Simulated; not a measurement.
# MoAl2Li, r2SCAN +U: a self-consistent calculation at fixed positions

Program: an electronic-structure code (development build), plane waves with its own PAW datasets. The cell is a known structure type with other elements put in, then strained and with its atoms displaced. It was generated, and needn't be a real material.

## Input

Lengths are in Å, energies in eV and positions fractional. Keys for the starting density, mixing and convergence are left out.

```yaml
crystal:
  lattice:
    - [-0.126087, 3.166893, 3.138499]
    - [3.054525, -0.058061, 3.070473]
    - [2.92766, 2.972001, 0.068805]
  atoms:
    - { symbol: Mo, position: [0.497698, 0.517358, 0.500983] }
    - { symbol: Al, position: [0.264917, 0.223549, 0.255877] }
    - { symbol: Al, position: [0.755935, 0.73645, 0.7561] }
    - { symbol: Li, position: [0.997609, 0.98823, 0.020935] }
kpoints:
  mp_grid: { grid: [5, 5, 5], shift: [0.0, 0.0, 0.0] }
magnetization:
  spin_polarized: false
scf:
  occupations: { method: cold, width: 0.1351 }
  lower_state_search: "off"
hamiltonian:
  pseudopotentials: { kind: paw }
  xc: r2scan
  hubbard:
    projectors: all-electron-ortho-atomic
    sites: [{ species: Mo, l: d, u_eff: 0.97 }]
basis:
  ecutwfc: 500
```

## Result

- Free energy: -6252.0844 eV per cell, -1563.0211 eV per atom (its zero depends on the PAW datasets)
- Energy extrapolated to zero smearing: -6252.0843 eV per cell
- Valence electrons: 23
- k-points at the start of the run: 63
- Spin: not polarised

Electrons near each atom are the smooth valence density's integral over a sphere (radii in Å: Mo 1.40, Al 1.40, Li 1.40). The spheres may overlap, only waves up to 11 Å⁻¹ are summed, and the values aren't ionic charges.

| Atom | Electrons |
|---|---|
| Mo 1 | 12.87 |
| Al 2 | 2.33 |
| Al 3 | 2.33 |
| Li 4 | 3.17 |

Eigenvalues of the Hubbard occupation matrices (for one spin):

- Mo 1 4d: 0.47 0.52 0.57 0.69 0.72

Long-wave Fourier components of the smooth valence density, as its integral over the cell times exp(-iG·r), in electrons:

| h k l | d, Å | Re | Im |
|---|---|---|---|
| 1 0 0 | 3.697 | -7.31 | -0.10 |
| 0 1 0 | 3.591 | -6.92 | 1.22 |
| 1 1 1 | 3.501 | -6.88 | 0.84 |
| 0 0 1 | 3.398 | -6.74 | -0.23 |
| 1 0 1 | 3.088 | 8.76 | -0.02 |
| 1 1 0 | 3.068 | 8.71 | -0.69 |
| 0 1 1 | 3.046 | 8.67 | -1.17 |
| 1 -1 0 | 2.264 | 6.84 | 0.56 |
| 2 1 1 | 2.227 | 6.68 | -0.48 |
| 1 2 1 | 2.165 | 6.22 | -0.98 |
| 1 0 -1 | 2.159 | 6.35 | 0.33 |
| 0 1 -1 | 2.130 | 6.08 | -0.20 |
| 1 1 2 | 2.085 | 5.88 | -0.75 |
| 2 0 1 | 1.927 | -2.59 | -0.23 |

This state isn't known to be the ground state.
